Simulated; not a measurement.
# NiHf7O16, PBE +U: a self-consistent calculation at fixed positions

Program: an electronic-structure code (development build), plane waves with its own PAW datasets. The cell is a crystal's, with a point defect. It was generated, and needn't be a real material.

## Input

Lengths are in Å, energies in eV and positions fractional. Keys for the starting density, mixing and convergence are left out.

```yaml
crystal:
  lattice:
    - [0.0, 5.10918665, 5.10918665]
    - [5.10918665, 0.0, 5.10918665]
    - [5.10918665, 5.10918665, 0.0]
  atoms:
    - { symbol: Ni, position: [0.0, 0.0, 0.0] }
    - { symbol: Hf, position: [0.0, 0.0, 0.5] }
    - { symbol: Hf, position: [0.0, 0.5, 0.0] }
    - { symbol: Hf, position: [0.0, 0.5, 0.5] }
    - { symbol: Hf, position: [0.5, 0.0, 0.0] }
    - { symbol: Hf, position: [0.5, 0.0, 0.5] }
    - { symbol: Hf, position: [0.5, 0.5, 0.0] }
    - { symbol: Hf, position: [0.5, 0.5, 0.5] }
    - { symbol: O, position: [0.125, 0.125, 0.125] }
    - { symbol: O, position: [0.125, 0.125, 0.625] }
    - { symbol: O, position: [0.125, 0.625, 0.125] }
    - { symbol: O, position: [0.125, 0.625, 0.625] }
    - { symbol: O, position: [0.625, 0.125, 0.125] }
    - { symbol: O, position: [0.625, 0.125, 0.625] }
    - { symbol: O, position: [0.625, 0.625, 0.125] }
    - { symbol: O, position: [0.625, 0.625, 0.625] }
    - { symbol: O, position: [0.375, 0.375, 0.375] }
    - { symbol: O, position: [0.375, 0.375, 0.875] }
    - { symbol: O, position: [0.375, 0.875, 0.375] }
    - { symbol: O, position: [0.375, 0.875, 0.875] }
    - { symbol: O, position: [0.875, 0.375, 0.375] }
    - { symbol: O, position: [0.875, 0.375, 0.875] }
    - { symbol: O, position: [0.875, 0.875, 0.375] }
    - { symbol: O, position: [0.875, 0.875, 0.875] }
kpoints:
  mp_grid: { grid: [3, 3, 3], shift: [0.0, 0.0, 0.0] }
magnetization:
  spin_polarized: true
  initial_magnetization: 2.0
scf:
  occupations: { method: gaussian, width: 0.0489 }
hamiltonian:
  pseudopotentials: { kind: paw }
  xc: pbe
  hubbard:
    projectors: all-electron-ortho-atomic
    sites: [{ species: Ni, l: d, u_eff: 4.41 }]
basis:
  ecutwfc: 420
total_charge: -2
```

## Result

- Free energy: -124967.5551 eV per cell, -5206.9815 eV per atom (its zero depends on the PAW datasets)
- Energy extrapolated to zero smearing: -124967.5551 eV per cell
- Valence electrons: 298
- k-points at the start of the run: 14 (the crystal's symmetry wasn't imposed)
- Spin: collinear

Electrons near each atom are the smooth valence density's integral over a sphere (radii in Å: Ni 1.38, Hf 1.40, O 0.95). The spheres may overlap, only waves up to 11 Å⁻¹ are summed, and the values aren't ionic charges. The spin moments are the program's own, from other spheres that don't overlap.

| Atom | Electrons | Spin moment, μB |
|---|---|---|
| Ni 1 | 17.22 | 1.72 |
| Hf 2 | 24.14 | 0.00 |
| Hf 3 | 24.15 | 0.00 |
| Hf 4 | 24.14 | 0.00 |
| Hf 5 | 24.15 | 0.00 |
| Hf 6 | 24.14 | 0.00 |
| Hf 7 | 24.15 | 0.00 |
| Hf 8 | 24.14 | 0.00 |
| O 9 | 5.77 | 0.03 |
| O 10 | 5.78 | 0.00 |
| O 11 | 5.77 | 0.03 |
| O 12 | 5.83 | 0.00 |
| O 13 | 5.77 | 0.03 |
| O 14 | 5.83 | 0.00 |
| O 15 | 5.83 | 0.00 |
| O 16 | 5.83 | 0.00 |
| O 17 | 5.83 | 0.00 |
| O 18 | 5.83 | 0.00 |
| O 19 | 5.83 | 0.00 |
| O 20 | 5.77 | 0.03 |
| O 21 | 5.83 | 0.00 |
| O 22 | 5.77 | 0.03 |
| O 23 | 5.78 | 0.00 |
| O 24 | 5.77 | 0.03 |

Eigenvalues of the Hubbard occupation matrices (spin up; spin down):

- Ni 1 3d: 1.00 1.00 1.00 1.00 1.00; 0.13 0.13 0.99 1.00 1.00

Long-wave Fourier components of the smooth valence density, as its integral over the cell times exp(-iG·r), in electrons:

| h k l | d, Å | Re | Im |
|---|---|---|---|
| 0 0 1 | 5.900 | -6.31 | 0.00 |
| 0 1 0 | 5.900 | -6.28 | 0.00 |
| 1 0 0 | 5.900 | -6.28 | 0.00 |
| 1 1 1 | 5.900 | -6.28 | 0.00 |
| 0 1 1 | 5.109 | -6.02 | 0.00 |
| 1 0 1 | 5.109 | -6.02 | 0.00 |
| 1 1 0 | 5.109 | -6.02 | 0.00 |
| 0 1 -1 | 3.613 | -4.74 | 0.00 |
| 1 0 -1 | 3.613 | -4.74 | 0.00 |
| 1 1 2 | 3.613 | -4.74 | 0.00 |
| 1 2 1 | 3.613 | -4.69 | 0.00 |
| 1 -1 0 | 3.613 | -4.69 | 0.00 |
| 2 1 1 | 3.613 | -4.69 | 0.00 |
| 0 1 2 | 3.081 | -4.09 | 0.00 |

This state isn't known to be the ground state.
